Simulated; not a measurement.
# Cl12Ir4, r2SCAN: a self-consistent calculation at fixed positions

Program: an electronic-structure code (development build), plane waves with its own PAW datasets. The cell is strained, with displaced atoms. It was generated, and needn't be a real material.

## Input

Lengths are in Å, energies in eV and positions fractional. Keys for the starting density, mixing and convergence are left out.

```yaml
crystal:
  lattice:
    - [-3.531402, 4.931955, -0.030862]
    - [3.584908, -0.027593, 10.581521]
    - [3.516438, 4.921354, 0.009855]
  atoms:
    - { symbol: Cl, position: [0.275099, 0.074454, 0.38307] }
    - { symbol: Cl, position: [0.806315, 0.07806, 0.006702] }
    - { symbol: Cl, position: [0.98883, 0.430949, 0.788327] }
    - { symbol: Cl, position: [0.49401, 0.461102, 0.220325] }
    - { symbol: Cl, position: [0.730374, 0.929577, 0.578491] }
    - { symbol: Cl, position: [0.214124, 0.941155, 0.03334] }
    - { symbol: Cl, position: [0.048756, 0.576529, 0.159331] }
    - { symbol: Cl, position: [0.541224, 0.584106, 0.69265] }
    - { symbol: Ir, position: [0.051655, 0.074331, 0.188997] }
    - { symbol: Ir, position: [0.212427, 0.418255, 0.032076] }
    - { symbol: Ir, position: [0.975891, 0.919477, 0.789074] }
    - { symbol: Ir, position: [0.753253, 0.579768, 0.959769] }
    - { symbol: Cl, position: [0.323934, 0.268539, 0.930101] }
    - { symbol: Cl, position: [0.871498, 0.262062, 0.379075] }
    - { symbol: Cl, position: [0.685709, 0.772687, 0.096335] }
    - { symbol: Cl, position: [0.04693, 0.765526, 0.628633] }
kpoints:
  mp_grid: { grid: [3, 2, 3], shift: [0.0, 0.5, 0.5] }
magnetization:
  spin_polarized: false
scf:
  occupations: { method: fermi_dirac, width: 0.0247 }
  lower_state_search: "off"
hamiltonian:
  pseudopotentials: { kind: paw }
  xc: r2scan
basis:
  ecutwfc: 500
```

## Result

- Free energy: -60801.2607 eV per cell, -3800.0788 eV per atom (its zero depends on the PAW datasets)
- Energy extrapolated to zero smearing: -60801.2607 eV per cell
- Valence electrons: 152
- k-points at the start of the run: 9
- Spin: not polarised

Electrons near each atom are the smooth valence density's integral over a sphere (radii in Å: Cl 1.28, Ir 1.40). The spheres may overlap, only waves up to 11 Å⁻¹ are summed, and the values aren't ionic charges.

| Atom | Electrons |
|---|---|
| Cl 1 | 6.55 |
| Cl 2 | 6.47 |
| Cl 3 | 6.25 |
| Cl 4 | 7.06 |
| Cl 5 | 6.31 |
| Cl 6 | 6.46 |
| Cl 7 | 6.29 |
| Cl 8 | 6.24 |
| Ir 9 | 16.65 |
| Ir 10 | 16.36 |
| Ir 11 | 16.24 |
| Ir 12 | 16.49 |
| Cl 13 | 6.62 |
| Cl 14 | 6.15 |
| Cl 15 | 6.33 |
| Cl 16 | 6.42 |

Long-wave Fourier components of the smooth valence density, as the integral over the cell of the density times exp(-iG·r), in electrons:

| h k l | d, Å | Re | Im |
|---|---|---|---|
| 0 1 0 | 10.561 | 0.55 | 1.43 |
| 1 -1 0 | 5.556 | 44.5 | -1.40 |
| 0 1 1 | 5.535 | -37.9 | -5.16 |
| 1 0 0 | 5.523 | 37.3 | 0.37 |
| 0 0 1 | 5.515 | 43.5 | -1.38 |
| 0 2 0 | 5.280 | 37.0 | 1.96 |
| 1 0 1 | 4.927 | -3.15 | -1.95 |
| 1 -2 0 | 4.475 | -3.38 | -9.15 |
| 1 -1 1 | 4.472 | 28.2 | 2.64 |
| 1 1 1 | 4.457 | -27.6 | -1.71 |
| 0 2 1 | 4.457 | 0.22 | -2.93 |
| 0 1 -1 | 4.426 | 2.15 | 0.04 |
| 1 1 0 | 4.423 | 1.76 | -2.35 |
| 1 -2 1 | 3.610 | 0.07 | -0.41 |

This state isn't known to be the ground state.
